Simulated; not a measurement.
# NaAl2Ge2, r2SCAN: a self-consistent calculation at fixed positions

Program: an electronic-structure code (development build), plane waves with its own PAW datasets. The cell is a known structure type with other elements put in, at an estimated volume. It was generated, and needn't be a real material.

## Input

Lengths are in Å, energies in eV and positions fractional. Keys for the starting density, mixing and convergence are left out.

```yaml
crystal:
  lattice:
    - [4.125983, 0.0, 0.0]
    - [-2.062991, 3.57321, 0.0]
    - [0.0, 0.0, 7.090912]
  atoms:
    - { symbol: Na, position: [0.0, 0.0, 0.0] }
    - { symbol: Al, position: [0.3333, 0.6667, 0.6293] }
    - { symbol: Al, position: [0.6667, 0.3333, 0.3707] }
    - { symbol: Ge, position: [0.3333, 0.6667, 0.26217] }
    - { symbol: Ge, position: [0.6667, 0.3333, 0.73783] }
kpoints:
  mp_grid: { grid: [5, 5, 3], shift: [0.0, 0.0, 0.0] }
magnetization:
  spin_polarized: false
scf:
  occupations: { method: fermi_dirac, width: 0.1151 }
  lower_state_search: "off"
hamiltonian:
  pseudopotentials: { kind: paw }
  xc: r2scan
basis:
  ecutwfc: 500
```

## Result

- Free energy: -11175.8459 eV per cell, -2235.1692 eV per atom (its zero depends on the PAW datasets)
- Energy extrapolated to zero smearing: -11175.8078 eV per cell
- Valence electrons: 43
- k-points at the start of the run: 24
- Spin: not polarised

Electrons near each atom are the smooth valence density's integral over a sphere (radii in Å: Na 1.40, Al 1.40, Ge 1.40). The spheres may overlap, only waves up to 11 Å⁻¹ are summed, and the values aren't ionic charges.

| Atom | Electrons |
|---|---|
| Na 1 | 8.30 |
| Al 2 | 2.19 |
| Al 3 | 2.19 |
| Ge 4 | 13.13 |
| Ge 5 | 13.13 |

Long-wave Fourier components of the smooth valence density, as its integral over the cell times exp(-iG·r), in electrons:

| h k l | d, Å | Re | Im |
|---|---|---|---|
| 0 0 1 | 7.091 | 3.30 | 0.00 |
| 1 0 0 | 3.573 | -4.49 | 0.00 |
| 0 1 0 | 3.573 | -4.49 | 0.00 |
| 1 -1 0 | 3.573 | -4.50 | 0.00 |
| 0 0 2 | 3.546 | -14.0 | 0.00 |
| 1 0 1 | 3.191 | -8.62 | 0.00 |
| 1 0 -1 | 3.191 | 24.7 | 0.00 |
| 0 1 1 | 3.191 | 24.7 | 0.00 |
| 0 1 -1 | 3.191 | -8.62 | 0.00 |
| 1 -1 1 | 3.191 | 24.6 | 0.00 |
| 1 -1 -1 | 3.191 | -8.62 | 0.00 |
| 1 0 2 | 2.517 | 16.8 | 0.00 |
| 1 0 -2 | 2.517 | 12.6 | 0.00 |
| 0 1 2 | 2.517 | 12.6 | 0.00 |

This state isn't known to be the ground state.
